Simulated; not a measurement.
# Nb5Tl2, PBE: a self-consistent calculation at fixed positions

Program: an electronic-structure code (development build), plane waves with its own PAW datasets. The cell is a crystal's, with a point defect. It was generated, and needn't be a real material.

## Input

Lengths are in Å, energies in eV and positions fractional. Keys for the starting density, mixing and convergence are left out.

```yaml
crystal:
  lattice:
    - [5.26457, 0.001574, -0.016551]
    - [0.001574, 5.268101, -0.011197]
    - [-0.016551, -0.011197, 5.218714]
  atoms:
    - { symbol: Nb, position: [0.476764, 0.713574, 0.985871] }
    - { symbol: Nb, position: [0.743654, 0.987497, 0.513364] }
    - { symbol: Nb, position: [0.468474, 0.23639, 0.984014] }
    - { symbol: Nb, position: [0.039669, 0.47781, 0.757496] }
    - { symbol: Nb, position: [0.030334, 0.42598, 0.280061] }
    - { symbol: Tl, position: [0.005116, 0.044369, 0.057598] }
    - { symbol: Tl, position: [0.547055, 0.490596, 0.440254] }
kpoints:
  mp_grid: { grid: [4, 4, 4], shift: [0.0, 0.5, 0.0] }
magnetization:
  spin_polarized: false
scf:
  occupations: { method: fermi_dirac }
  lower_state_search: "off"
hamiltonian:
  pseudopotentials: { kind: paw }
  xc: pbe
basis:
  ecutwfc: 420
```

## Result

- Free energy: -45642.5405 eV per cell, -6520.3629 eV per atom (its zero depends on the PAW datasets)
- Energy extrapolated to zero smearing: -45642.4143 eV per cell
- Valence electrons: 91
- k-points at the start of the run: 32
- Spin: not polarised

Electrons near each atom are the smooth valence density's integral over a sphere (radii in Å: Nb 1.40, Tl 1.40). The spheres may overlap, only waves up to 11 Å⁻¹ are summed, and the values aren't ionic charges.

| Atom | Electrons |
|---|---|
| Nb 1 | 11.47 |
| Nb 2 | 11.17 |
| Nb 3 | 11.61 |
| Nb 4 | 11.49 |
| Nb 5 | 11.81 |
| Tl 6 | 11.87 |
| Tl 7 | 11.77 |

Long-wave Fourier components of the smooth valence density, as its integral over the cell times exp(-iG·r), in electrons:

| h k l | d, Å | Re | Im |
|---|---|---|---|
| 0 1 0 | 5.268 | -11.0 | -9.01 |
| 1 0 0 | 5.264 | -0.16 | 4.90 |
| 0 0 1 | 5.219 | 8.85 | -4.49 |
| 1 1 0 | 3.725 | -0.40 | 2.53 |
| 1 -1 0 | 3.723 | 3.70 | 15.8 |
| 1 0 -1 | 3.718 | -2.77 | -11.9 |
| 0 1 -1 | 3.715 | 10.4 | -1.79 |
| 0 1 1 | 3.700 | 3.42 | -2.01 |
| 1 0 1 | 3.695 | -1.00 | -15.0 |
| 1 1 -1 | 3.043 | 6.81 | -1.27 |
| 1 -1 -1 | 3.033 | 1.36 | 2.15 |
| 1 -1 1 | 3.029 | 2.89 | -9.15 |
| 1 1 1 | 3.021 | -2.46 | -11.6 |
| 0 2 0 | 2.634 | 14.8 | 1.26 |

This state isn't known to be the ground state.
